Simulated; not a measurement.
# Au2I6Rb2, a composed functional: a self-consistent calculation at fixed positions

Program: an electronic-structure code (development build), plane waves with its own PAW datasets. The cell is a known structure type with other elements put in, at an estimated volume. It was generated, and needn't be a real material.

## Input

Lengths are in Å, energies in eV and positions fractional. Keys for the starting density, mixing and convergence are left out.

```yaml
crystal:
  lattice:
    - [0.0, 8.130994, 0.0]
    - [8.130994, 0.0, 0.0]
    - [4.065497, 4.065497, -5.93433]
  atoms:
    - { symbol: Au, position: [0.0, 0.0, 0.0] }
    - { symbol: Au, position: [0.5, 0.5, 0.0] }
    - { symbol: I, position: [0.2258, 0.2258, 0.0] }
    - { symbol: I, position: [0.2258, 0.7742, 0.0] }
    - { symbol: I, position: [0.7742, 0.7742, 0.0] }
    - { symbol: I, position: [0.7742, 0.2258, 0.0] }
    - { symbol: I, position: [0.7139, 0.7139, 0.5722] }
    - { symbol: I, position: [0.2861, 0.2861, 0.4278] }
    - { symbol: Rb, position: [0.75, 0.25, 0.5] }
    - { symbol: Rb, position: [0.25, 0.75, 0.5] }
kpoints:
  mp_grid: { grid: [3, 3, 3], shift: [0.0, 0.0, 0.5] }
magnetization:
  spin_polarized: false
scf:
  occupations: { method: fermi_dirac }
  lower_state_search: "off"
hamiltonian:
  pseudopotentials: { kind: paw }
  xc: { exchange: r2scan, correlation: pbe }
basis:
  ecutwfc: 500
```

## Result

- Free energy: -78051.9764 eV per cell, -7805.1976 eV per atom (its zero depends on the PAW datasets)
- Energy extrapolated to zero smearing: -78051.9755 eV per cell
- Valence electrons: 158
- k-points at the start of the run: 6
- Spin: not polarised

Electrons near each atom are the smooth valence density's integral over a sphere (radii in Å: Au 1.40, I 1.40, Rb 1.40). The spheres may overlap, only waves up to 11 Å⁻¹ are summed, and the values aren't ionic charges.

| Atom | Electrons |
|---|---|
| Au 1 | 17.98 |
| Au 2 | 17.90 |
| I 3 | 15.14 |
| I 4 | 15.14 |
| I 5 | 15.14 |
| I 6 | 15.14 |
| I 7 | 15.17 |
| I 8 | 15.17 |
| Rb 9 | 7.44 |
| Rb 10 | 7.44 |

Long-wave Fourier components of the smooth valence density, as the integral over the cell of the density times exp(-iG·r), in electrons:

| h k l | d, Å | Re | Im |
|---|---|---|---|
| 0 1 0 | 6.708 | 2.29 | 0.00 |
| 0 1 1 | 6.708 | 2.29 | 0.00 |
| 1 0 0 | 6.708 | 2.29 | 0.00 |
| 1 0 1 | 6.708 | 2.29 | 0.00 |
| 0 0 1 | 5.934 | 51.3 | 0.00 |
| 1 1 1 | 5.750 | 49.3 | 0.00 |
| 1 -1 0 | 5.750 | 49.3 | 0.00 |
| 1 1 0 | 4.129 | 18.5 | 0.00 |
| 1 1 2 | 4.129 | 18.5 | 0.00 |
| 1 -1 1 | 4.129 | 18.5 | 0.00 |
| 1 -1 -1 | 4.129 | 18.5 | 0.00 |
| 0 2 1 | 4.066 | 17.1 | 0.00 |
| 2 0 1 | 4.066 | 17.1 | 0.00 |
| 0 1 2 | 3.558 | 21.5 | 0.00 |

This state isn't known to be the ground state.
